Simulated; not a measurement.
# C8Y6Rh2, PBE: a self-consistent calculation at fixed positions

Program: an electronic-structure code (development build), plane waves with its own PAW datasets. The cell is disordered. It was generated, and needn't be a real material.

## Input

Lengths are in Å, energies in eV and positions fractional. Keys for the starting density, mixing and convergence are left out.

```yaml
crystal:
  lattice:
    - [6.310155, 0.620144, 0.435491]
    - [0.609518, 6.556957, 1.501826]
    - [-0.008024, 0.375501, 5.680149]
  atoms:
    - { symbol: C, position: [0.22913, 0.360077, 0.508884] }
    - { symbol: C, position: [0.840817, 0.93549, 0.037726] }
    - { symbol: C, position: [0.341812, 0.722777, 0.649974] }
    - { symbol: C, position: [0.705623, 0.175005, 0.12135] }
    - { symbol: "Y", position: [0.617139, 0.421872, 0.353653] }
    - { symbol: "Y", position: [0.528063, 0.096763, 0.818138] }
    - { symbol: "Y", position: [0.018834, 0.322123, 0.05505] }
    - { symbol: "Y", position: [0.59588, 0.865981, 0.367339] }
    - { symbol: C, position: [0.793846, 0.31174, 0.743738] }
    - { symbol: C, position: [0.938666, 0.60263, 0.241879] }
    - { symbol: C, position: [0.367749, 0.458364, 0.684743] }
    - { symbol: C, position: [0.790579, 0.069864, 0.502716] }
    - { symbol: Rh, position: [0.746945, 0.69502, 0.840147] }
    - { symbol: Rh, position: [0.299234, 0.586969, 0.017406] }
    - { symbol: "Y", position: [0.133116, 0.852787, 0.295175] }
    - { symbol: "Y", position: [0.09594, 0.030476, 0.728078] }
kpoints:
  mp_grid: { grid: [3, 3, 4], shift: [0.5, 0.0, 0.0] }
magnetization:
  spin_polarized: false
scf:
  occupations: { method: fermi_dirac }
  lower_state_search: "off"
hamiltonian:
  pseudopotentials: { kind: paw }
  xc: pbe
basis:
  ecutwfc: 420
```

## Result

- Free energy: -37890.6151 eV per cell, -2368.1634 eV per atom (its zero depends on the PAW datasets)
- Energy extrapolated to zero smearing: -37890.4842 eV per cell
- Valence electrons: 132
- k-points at the start of the run: 19
- Spin: not polarised

Electrons near each atom are the smooth valence density's integral over a sphere (radii in Å: C 1.06, Y 1.40, Rh 1.40). The spheres may overlap, only waves up to 11 Å⁻¹ are summed, and the values aren't ionic charges.

| Atom | Electrons |
|---|---|
| C 1 | 3.48 |
| C 2 | 3.74 |
| C 3 | 3.82 |
| C 4 | 3.68 |
| Y 5 | 9.29 |
| Y 6 | 9.39 |
| Y 7 | 9.24 |
| Y 8 | 9.33 |
| C 9 | 3.49 |
| C 10 | 3.46 |
| C 11 | 3.74 |
| C 12 | 3.64 |
| Rh 13 | 16.13 |
| Rh 14 | 16.40 |
| Y 15 | 9.28 |
| Y 16 | 9.32 |

Long-wave Fourier components of the smooth valence density, as its integral over the cell times exp(-iG·r), in electrons:

| h k l | d, Å | Re | Im |
|---|---|---|---|
| 0 1 0 | 6.359 | -4.71 | 12.3 |
| 1 0 0 | 6.227 | -3.19 | 6.20 |
| 0 0 1 | 5.454 | 15.2 | 5.91 |
| 1 1 0 | 4.934 | 7.35 | 4.53 |
| 0 1 1 | 4.859 | -10.2 | 9.80 |
| 1 1 1 | 4.164 | 0.19 | -4.55 |
| 1 0 1 | 4.139 | 3.07 | -6.07 |
| 1 -1 0 | 4.084 | 3.94 | 10.8 |
| 1 0 -1 | 4.068 | 9.45 | 1.25 |
| 0 1 -1 | 3.667 | -11.8 | 0.22 |
| 1 -1 -1 | 3.567 | -4.04 | -0.95 |
| 1 1 -1 | 3.302 | -7.55 | 13.3 |
| 0 2 0 | 3.179 | 1.06 | -4.06 |
| 0 2 1 | 3.154 | 17.1 | -22.0 |

This state isn't known to be the ground state.
